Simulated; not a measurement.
# Tl2Ni2F8, r2SCAN +U: a self-consistent calculation at fixed positions

Program: an electronic-structure code (development build), plane waves with its own PAW datasets. The cell is a known structure type with other elements put in, at an estimated volume. It was generated, and needn't be a real material.

## Input

Lengths are in Å, energies in eV and positions fractional. Keys for the starting density, mixing and convergence are left out.

```yaml
crystal:
  lattice:
    - [3.64996311, 3.64996311, 0.0]
    - [0.0, 3.64996311, 6.41504125]
    - [3.64996311, 0.0, 6.41504125]
  atoms:
    - { symbol: Tl, position: [0.25, 0.25, 0.25] }
    - { symbol: Tl, position: [0.75, 0.75, 0.75] }
    - { symbol: Ni, position: [0.0, 0.0, 0.0] }
    - { symbol: Ni, position: [0.5, 0.5, 0.5] }
    - { symbol: F, position: [0.25, 0.75, 0.25] }
    - { symbol: F, position: [0.75, 0.25, 0.75] }
    - { symbol: F, position: [0.25, 0.25, 0.75] }
    - { symbol: F, position: [0.75, 0.75, 0.25] }
    - { symbol: F, position: [0.36315, 0.63685, 0.63685] }
    - { symbol: F, position: [0.86315, 0.13685, 0.13685] }
    - { symbol: F, position: [0.13685, 0.86315, 0.86315] }
    - { symbol: F, position: [0.63685, 0.36315, 0.36315] }
kpoints:
  mp_grid: { grid: [4, 4, 4], shift: [0.0, 0.0, 0.0] }
magnetization:
  spin_polarized: true
scf:
  occupations: { method: fermi_dirac }
hamiltonian:
  pseudopotentials: { kind: paw }
  xc: r2scan
  hubbard:
    projectors: all-electron-ortho-atomic
    sites: [{ species: Ni, l: d, u_eff: 6.77 }]
basis:
  ecutwfc: 500
```

## Result

- Free energy: -41081.5324 eV per cell, -3423.4610 eV per atom (its zero depends on the PAW datasets)
- Energy extrapolated to zero smearing: -41081.5179 eV per cell
- Valence electrons: 118
- k-points at the start of the run: 13
- Spin: collinear
- Total spin moment of the cell: about 2.0 μB

Electrons near each atom are the smooth valence density's integral over a sphere (radii in Å: Tl 1.40, Ni 1.38, F 0.96). The spheres may overlap, only waves up to 11 Å⁻¹ are summed, and the values aren't ionic charges. The spin moments are the program's own, from other spheres that don't overlap.

| Atom | Electrons | Spin moment, μB |
|---|---|---|
| Tl 1 | 11.08 | -0.01 |
| Tl 2 | 11.08 | -0.01 |
| Ni 3 | 19.46 | 1.23 |
| Ni 4 | 19.46 | 1.23 |
| F 5 | 6.81 | -0.06 |
| F 6 | 6.81 | -0.06 |
| F 7 | 6.81 | -0.06 |
| F 8 | 6.81 | -0.06 |
| F 9 | 6.74 | -0.10 |
| F 10 | 6.74 | -0.10 |
| F 11 | 6.74 | -0.10 |
| F 12 | 6.74 | -0.10 |

Long-wave Fourier components of the smooth valence density, as its integral over the cell times exp(-iG·r), in electrons:

| h k l | d, Å | Re | Im |
|---|---|---|---|
| 0 1 1 | 6.415 | 34.0 | 0.00 |
| 1 0 1 | 3.650 | 36.1 | 0.00 |
| 1 1 0 | 3.650 | 36.1 | 0.00 |
| 0 2 2 | 3.208 | 43.0 | 0.00 |
| 1 0 -1 | 3.172 | 38.4 | 0.00 |
| 1 2 1 | 3.172 | 38.4 | 0.00 |
| 1 -1 0 | 3.172 | 38.4 | 0.00 |
| 1 1 2 | 3.172 | 38.4 | 0.00 |
| 0 1 -1 | 2.581 | 36.2 | 0.00 |
| 2 1 1 | 2.581 | 36.2 | 0.00 |
| 1 3 2 | 2.409 | -5.27 | 0.00 |
| 1 -1 -2 | 2.409 | -5.27 | 0.00 |
| 1 2 3 | 2.409 | -5.27 | 0.00 |
| 1 -2 -1 | 2.409 | -5.27 | 0.00 |

This state isn't known to be the ground state.
